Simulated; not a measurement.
# S8Hg2Sn2Ag4, r2SCAN: a self-consistent calculation at fixed positions

Program: an electronic-structure code (development build), plane waves with its own PAW datasets. The cell is a known structure type with other elements put in, at an estimated volume. It was generated, and needn't be a real material.

## Input

Lengths are in Å, energies in eV and positions fractional. Keys for the starting density, mixing and convergence are left out.

```yaml
crystal:
  lattice:
    - [8.082524, 0.0, 0.0]
    - [0.0, 7.011668, 0.0]
    - [0.0, 0.0, 6.67742]
  atoms:
    - { symbol: S, position: [0.0, 0.637, 0.148] }
    - { symbol: S, position: [0.5, 0.363, 0.648] }
    - { symbol: Hg, position: [0.0, 0.6398, 0.53] }
    - { symbol: Hg, position: [0.5, 0.3602, 0.03] }
    - { symbol: S, position: [0.256, 0.178, 0.13] }
    - { symbol: S, position: [0.244, 0.822, 0.63] }
    - { symbol: S, position: [0.744, 0.178, 0.13] }
    - { symbol: S, position: [0.756, 0.822, 0.63] }
    - { symbol: Sn, position: [0.0, 0.339, 0.03] }
    - { symbol: Sn, position: [0.5, 0.661, 0.53] }
    - { symbol: Ag, position: [0.2505, 0.1579, 0.502] }
    - { symbol: Ag, position: [0.2495, 0.8421, 0.002] }
    - { symbol: Ag, position: [0.7495, 0.1579, 0.502] }
    - { symbol: Ag, position: [0.7505, 0.8421, 0.002] }
    - { symbol: S, position: [0.0, 0.32, 0.663] }
    - { symbol: S, position: [0.5, 0.68, 0.163] }
kpoints:
  mp_grid: { grid: [3, 3, 3], shift: [0.5, 0.0, 0.0] }
magnetization:
  spin_polarized: false
scf:
  occupations: { method: fermi_dirac }
  lower_state_search: "off"
hamiltonian:
  pseudopotentials: { kind: paw }
  xc: r2scan
basis:
  ecutwfc: 500
```

## Result

- Free energy: -77399.1732 eV per cell, -4837.4483 eV per atom (its zero depends on the PAW datasets)
- Energy extrapolated to zero smearing: -77399.1722 eV per cell
- Valence electrons: 192
- k-points at the start of the run: 8
- Spin: not polarised

Electrons near each atom are the smooth valence density's integral over a sphere (radii in Å: S 1.32, Hg 1.40, Sn 1.40, Ag 1.40). The spheres may overlap, only waves up to 11 Å⁻¹ are summed, and the values aren't ionic charges.

| Atom | Electrons |
|---|---|
| S 1 | 5.49 |
| S 2 | 5.49 |
| Hg 3 | 18.73 |
| Hg 4 | 18.73 |
| S 5 | 5.44 |
| S 6 | 5.44 |
| S 7 | 5.44 |
| S 8 | 5.44 |
| Sn 9 | 12.41 |
| Sn 10 | 12.41 |
| Ag 11 | 18.07 |
| Ag 12 | 18.07 |
| Ag 13 | 18.07 |
| Ag 14 | 18.07 |
| S 15 | 5.44 |
| S 16 | 5.44 |

Long-wave Fourier components of the smooth valence density, as its integral over the cell times exp(-iG·r), in electrons:

| h k l | d, Å | Re | Im |
|---|---|---|---|
| 0 1 0 | 7.012 | -0.07 | 0.00 |
| 1 1 0 | 5.296 | 0.00 | 6.35 |
| 1 -1 0 | 5.296 | 0.00 | -6.35 |
| 1 0 1 | 5.148 | -10.5 | 3.10 |
| 1 0 -1 | 5.148 | -10.5 | -3.10 |
| 0 1 1 | 4.835 | -6.76 | 8.20 |
| 0 1 -1 | 4.835 | 6.76 | 8.20 |
| 1 1 1 | 4.150 | 7.32 | -0.24 |
| 1 1 -1 | 4.150 | 7.32 | 0.24 |
| 1 -1 1 | 4.150 | 7.32 | -0.24 |
| 1 -1 -1 | 4.150 | 7.32 | 0.24 |
| 2 0 0 | 4.041 | -10.1 | 0.00 |
| 0 2 0 | 3.506 | -48.8 | 0.00 |
| 2 1 0 | 3.501 | -70.9 | 0.00 |

This state isn't known to be the ground state.
